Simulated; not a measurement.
# Mo2Ge4Pr2O2I2, PBE: a self-consistent calculation at fixed positions

Program: an electronic-structure code (development build), plane waves with its own PAW datasets. The cell is a stack of two films. It was generated, and needn't be a real material.

## Input

Lengths are in Å, energies in eV and positions fractional. Keys for the starting density, mixing and convergence are left out.

```yaml
crystal:
  lattice:
    - [10.698359, 0.191471, 0.060623]
    - [-0.064413, -3.606942, 0.013103]
    - [0.042548, -0.027335, 7.103353]
  atoms:
    - { symbol: Mo, position: [0.269547, 0.697881, 0.115395] }
    - { symbol: Mo, position: [0.767258, 0.223928, 0.220683] }
    - { symbol: Ge, position: [0.632932, 0.77809, 0.111309] }
    - { symbol: Ge, position: [0.140516, 0.261743, 0.222716] }
    - { symbol: Ge, position: [0.898376, 0.743586, 0.110781] }
    - { symbol: Ge, position: [0.397042, 0.262604, 0.219554] }
    - { symbol: Pr, position: [0.729658, 0.210947, 0.791695] }
    - { symbol: Pr, position: [0.488861, 0.702443, 0.512641] }
    - { symbol: O, position: [0.620925, 0.726196, 0.76307] }
    - { symbol: O, position: [0.605513, 0.203271, 0.50549] }
    - { symbol: I, position: [0.287446, 0.226285, 0.786952] }
    - { symbol: I, position: [0.952806, 0.687281, 0.497222] }
kpoints:
  mp_grid: { grid: [2, 5, 3], shift: [0.5, 0.0, 0.5] }
magnetization:
  spin_polarized: false
scf:
  occupations: { method: fermi_dirac }
  lower_state_search: "off"
hamiltonian:
  pseudopotentials: { kind: paw }
  xc: pbe
basis:
  ecutwfc: 420
```

## Result

- Free energy: -57121.0029 eV per cell, -4760.0836 eV per atom (its zero depends on the PAW datasets)
- Energy extrapolated to zero smearing: -57120.5912 eV per cell
- Valence electrons: 156
- k-points at the start of the run: 15
- Spin: not polarised

Electrons near each atom are the smooth valence density's integral over a sphere (radii in Å: Mo 1.40, Ge 1.40, Pr 1.40, O 0.95, I 1.40). The spheres may overlap, only waves up to 11 Å⁻¹ are summed, and the values aren't ionic charges.

| Atom | Electrons |
|---|---|
| Mo 1 | 13.07 |
| Mo 2 | 12.89 |
| Ge 3 | 13.20 |
| Ge 4 | 13.19 |
| Ge 5 | 13.10 |
| Ge 6 | 13.35 |
| Pr 7 | 10.66 |
| Pr 8 | 10.65 |
| O 9 | 5.74 |
| O 10 | 5.68 |
| I 11 | 15.14 |
| I 12 | 15.09 |

Long-wave Fourier components of the smooth valence density, as its integral over the cell times exp(-iG·r), in electrons:

| h k l | d, Å | Re | Im |
|---|---|---|---|
| 1 0 0 | 10.693 | -11.3 | 7.18 |
| 0 0 1 | 7.103 | 11.0 | -30.7 |
| 1 0 1 | 5.949 | -3.15 | -13.2 |
| 1 0 -1 | 5.884 | 1.10 | 4.93 |
| 2 0 0 | 5.346 | -18.0 | 6.84 |
| 2 0 1 | 4.296 | -27.2 | -4.52 |
| 2 0 -1 | 4.247 | -37.3 | 3.10 |
| 0 1 0 | 3.605 | -4.16 | -1.24 |
| 3 0 0 | 3.564 | 15.6 | 19.1 |
| 0 0 2 | 3.551 | -21.3 | -32.3 |
| 1 -1 0 | 3.454 | 14.3 | -2.60 |
| 1 0 2 | 3.382 | 12.2 | 13.1 |
| 1 1 0 | 3.380 | -22.7 | 14.1 |
| 1 0 -2 | 3.358 | 3.29 | 13.8 |

This state isn't known to be the ground state.
